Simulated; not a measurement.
# Tm4In4Rh4, PBE: a self-consistent calculation at fixed positions

Program: an electronic-structure code (development build), plane waves with its own PAW datasets. The cell is a known structure type with other elements put in, then strained and with its atoms displaced. It was generated, and needn't be a real material.

## Input

Lengths are in Å, energies in eV and positions fractional. Keys for the starting density, mixing and convergence are left out.

```yaml
crystal:
  lattice:
    - [6.958557, -0.135678, 0.049535]
    - [-0.081198, 4.151902, -0.077534]
    - [0.060865, -0.159189, 8.697985]
  atoms:
    - { symbol: Tm, position: [0.03226, 0.265553, 0.835754] }
    - { symbol: Tm, position: [0.456434, 0.728065, 0.323214] }
    - { symbol: Tm, position: [0.525001, 0.236882, 0.680448] }
    - { symbol: Tm, position: [0.967818, 0.775076, 0.176887] }
    - { symbol: In, position: [0.147413, 0.265422, 0.447028] }
    - { symbol: In, position: [0.353873, 0.754537, 0.940928] }
    - { symbol: In, position: [0.626929, 0.256084, 0.058622] }
    - { symbol: In, position: [0.85567, 0.743716, 0.560653] }
    - { symbol: Rh, position: [0.746331, 0.262043, 0.377279] }
    - { symbol: Rh, position: [0.747039, 0.775999, 0.870487] }
    - { symbol: Rh, position: [0.246518, 0.234767, 0.132598] }
    - { symbol: Rh, position: [0.244775, 0.76715, 0.644267] }
kpoints:
  mp_grid: { grid: [3, 4, 2], shift: [0.0, 0.5, 0.0] }
magnetization:
  spin_polarized: false
scf:
  occupations: { method: fermi_dirac }
  lower_state_search: "off"
hamiltonian:
  pseudopotentials: { kind: paw }
  xc: pbe
basis:
  ecutwfc: 420
```

## Result

- Free energy: -99655.6582 eV per cell, -8304.6382 eV per atom (its zero depends on the PAW datasets)
- Energy extrapolated to zero smearing: -99654.8608 eV per cell
- Valence electrons: 212
- k-points at the start of the run: 12
- Spin: not polarised

Electrons near each atom are the smooth valence density's integral over a sphere (radii in Å: Tm 1.40, In 1.40, Rh 1.40). The spheres may overlap, only waves up to 11 Å⁻¹ are summed, and the values aren't ionic charges.

| Atom | Electrons |
|---|---|
| Tm 1 | 20.94 |
| Tm 2 | 20.92 |
| Tm 3 | 20.94 |
| Tm 4 | 20.93 |
| In 5 | 11.61 |
| In 6 | 11.68 |
| In 7 | 11.63 |
| In 8 | 11.62 |
| Rh 9 | 16.28 |
| Rh 10 | 16.31 |
| Rh 11 | 16.37 |
| Rh 12 | 16.34 |

Long-wave Fourier components of the smooth valence density, as its integral over the cell times exp(-iG·r), in electrons:

| h k l | d, Å | Re | Im |
|---|---|---|---|
| 0 0 1 | 8.693 | 2.24 | 1.21 |
| 1 0 0 | 6.954 | -0.64 | -3.45 |
| 1 0 1 | 5.465 | 9.86 | -1.53 |
| 1 0 -1 | 5.396 | 10.8 | -0.48 |
| 0 0 2 | 4.346 | -19.3 | 1.91 |
| 0 1 0 | 4.147 | 2.55 | -0.38 |
| 0 1 -1 | 3.798 | -8.52 | -2.35 |
| 1 0 2 | 3.708 | -17.3 | 3.68 |
| 0 1 1 | 3.691 | 16.5 | 2.13 |
| 1 0 -2 | 3.664 | 21.6 | 3.29 |
| 1 -1 0 | 3.624 | 1.42 | -1.26 |
| 1 1 0 | 3.503 | 1.23 | 1.81 |
| 2 0 0 | 3.477 | 7.02 | 1.07 |
| 1 -1 1 | 3.392 | 13.8 | -4.25 |

This state isn't known to be the ground state.
